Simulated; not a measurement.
# PbBa3Ge, r2SCAN: a self-consistent calculation at fixed positions

Program: an electronic-structure code (development build), plane waves with its own PAW datasets. The cell is a known structure type with other elements put in, at an estimated volume. It was generated, and needn't be a real material.

## Input

Lengths are in Å, energies in eV and positions fractional. Keys for the starting density, mixing and convergence are left out.

```yaml
crystal:
  lattice:
    - [5.591035, 0.0, 0.0]
    - [0.0, 5.591035, 0.0]
    - [0.0, 0.0, 5.591035]
  atoms:
    - { symbol: Pb, position: [0.0, 0.0, 0.0] }
    - { symbol: Ba, position: [0.0, 0.5, 0.5] }
    - { symbol: Ba, position: [0.5, 0.0, 0.5] }
    - { symbol: Ba, position: [0.5, 0.5, 0.0] }
    - { symbol: Ge, position: [0.5, 0.5, 0.5] }
kpoints:
  mp_grid: { grid: [3, 3, 3], shift: [0.0, 0.0, 0.0] }
magnetization:
  spin_polarized: false
scf:
  occupations: { method: fermi_dirac }
  lower_state_search: "off"
hamiltonian:
  pseudopotentials: { kind: paw }
  xc: r2scan
basis:
  ecutwfc: 500
```

## Result

- Free energy: -34117.1679 eV per cell, -6823.4336 eV per atom (its zero depends on the PAW datasets)
- Energy extrapolated to zero smearing: -34117.0899 eV per cell
- Valence electrons: 58
- k-points at the start of the run: 4
- Spin: not polarised

Electrons near each atom are the smooth valence density's integral over a sphere (radii in Å: Pb 1.40, Ba 1.40, Ge 1.40). The spheres may overlap, only waves up to 11 Å⁻¹ are summed, and the values aren't ionic charges.

| Atom | Electrons |
|---|---|
| Pb 1 | 12.07 |
| Ba 2 | 7.48 |
| Ba 3 | 7.48 |
| Ba 4 | 7.48 |
| Ge 5 | 13.44 |

Long-wave Fourier components of the smooth valence density, as its integral over the cell times exp(-iG·r), in electrons:

| h k l | d, Å | Re | Im |
|---|---|---|---|
| 0 0 1 | 5.591 | -7.91 | 0.00 |
| 0 1 0 | 5.591 | -7.91 | 0.00 |
| 1 0 0 | 5.591 | -7.91 | 0.00 |
| 0 1 1 | 3.954 | 15.8 | 0.00 |
| 0 1 -1 | 3.954 | 15.8 | 0.00 |
| 1 0 1 | 3.954 | 15.8 | 0.00 |
| 1 0 -1 | 3.954 | 15.8 | 0.00 |
| 1 1 0 | 3.954 | 15.8 | 0.00 |
| 1 -1 0 | 3.954 | 15.8 | 0.00 |
| 1 1 1 | 3.228 | 9.44 | 0.00 |
| 1 1 -1 | 3.228 | 9.44 | 0.00 |
| 1 -1 1 | 3.228 | 9.44 | 0.00 |
| 1 -1 -1 | 3.228 | 9.44 | 0.00 |
| 0 0 2 | 2.796 | 25.1 | 0.00 |

This state isn't known to be the ground state.
